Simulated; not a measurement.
# PdHgBr6Cs2Li, a composed functional +U: a self-consistent calculation at fixed positions

Program: an electronic-structure code (development build), plane waves with its own PAW datasets. The cell is a crystal's, with a point defect. It was generated, and needn't be a real material.

## Input

Lengths are in Å, energies in eV and positions fractional. Keys for the starting density, mixing and convergence are left out.

```yaml
crystal:
  lattice:
    - [-0.002544, 7.789934, 0.01252]
    - [7.779867, -0.002544, -0.005367]
    - [3.892588, 3.884536, -5.689759]
  atoms:
    - { symbol: Pd, position: [0.003009, 0.953093, 0.026133] }
    - { symbol: Hg, position: [0.511614, 0.527826, 0.979006] }
    - { symbol: Br, position: [0.30787, 0.343953, 0.384244] }
    - { symbol: Br, position: [0.692753, 0.7446, 0.535789] }
    - { symbol: Cs, position: [0.742039, 0.27802, 0.497397] }
    - { symbol: Cs, position: [0.2298, 0.78627, 0.499756] }
    - { symbol: Br, position: [0.19719, 0.194055, 0.997142] }
    - { symbol: Br, position: [0.2181, 0.811999, 0.946582] }
    - { symbol: Br, position: [0.828421, 0.842698, 0.959973] }
    - { symbol: Br, position: [0.762486, 0.23353, 0.989631] }
    - { symbol: Li, position: [0.720961, 0.43834, 0.756513] }
kpoints:
  mp_grid: { grid: [3, 3, 3], shift: [0.5, 0.0, 0.5] }
magnetization:
  spin_polarized: false
scf:
  occupations: { method: methfessel_paxton, width: 0.0675 }
  lower_state_search: "off"
hamiltonian:
  pseudopotentials: { kind: paw }
  xc: { exchange: { rpw86: 0.47, slater: 0.53 }, correlation: pbe }
  hubbard:
    projectors: all-electron-ortho-atomic
    sites: [{ species: Pd, l: d, u_eff: 1.61 }]
basis:
  ecutwfc: 420
```

## Result

- Free energy: -48288.5011 eV per cell, -4389.8637 eV per atom (its zero depends on the PAW datasets)
- Energy extrapolated to zero smearing: -48288.5016 eV per cell
- Valence electrons: 101
- k-points at the start of the run: 14
- Spin: not polarised

Electrons near each atom are the smooth valence density's integral over a sphere (radii in Å: Pd 1.40, Hg 1.40, Br 1.40, Cs 1.40, Li 1.40). The spheres may overlap, only waves up to 11 Å⁻¹ are summed, and the values aren't ionic charges.

| Atom | Electrons |
|---|---|
| Pd 1 | 18.41 |
| Hg 2 | 18.76 |
| Br 3 | 6.18 |
| Br 4 | 6.11 |
| Cs 5 | 6.64 |
| Cs 6 | 6.65 |
| Br 7 | 6.24 |
| Br 8 | 6.69 |
| Br 9 | 6.75 |
| Br 10 | 6.16 |
| Li 11 | 4.13 |

Eigenvalues of the Hubbard occupation matrices (for one spin):

- Pd 1 4d: 0.71 0.96 0.97 0.98 0.98

Long-wave Fourier components of the smooth valence density, as its integral over the cell times exp(-iG·r), in electrons:

| h k l | d, Å | Re | Im |
|---|---|---|---|
| 1 0 0 | 6.439 | 0.66 | 3.14 |
| 0 1 1 | 6.428 | 2.07 | 0.75 |
| 1 0 1 | 6.420 | 0.38 | -3.63 |
| 0 1 0 | 6.420 | 0.56 | 6.70 |
| 0 0 1 | 5.693 | 32.4 | 3.28 |
| 1 -1 0 | 5.506 | 30.9 | -7.76 |
| 1 1 1 | 5.503 | 35.7 | 3.73 |
| 1 -1 -1 | 3.965 | 28.1 | -0.73 |
| 1 1 0 | 3.959 | 34.7 | -0.62 |
| 1 1 2 | 3.954 | 30.1 | 0.92 |
| 1 -1 1 | 3.952 | 32.2 | -6.13 |
| 2 0 1 | 3.895 | 31.8 | -3.67 |
| 0 2 1 | 3.890 | 28.1 | -0.61 |
| 1 0 -1 | 3.416 | 9.35 | 3.11 |

This state isn't known to be the ground state.
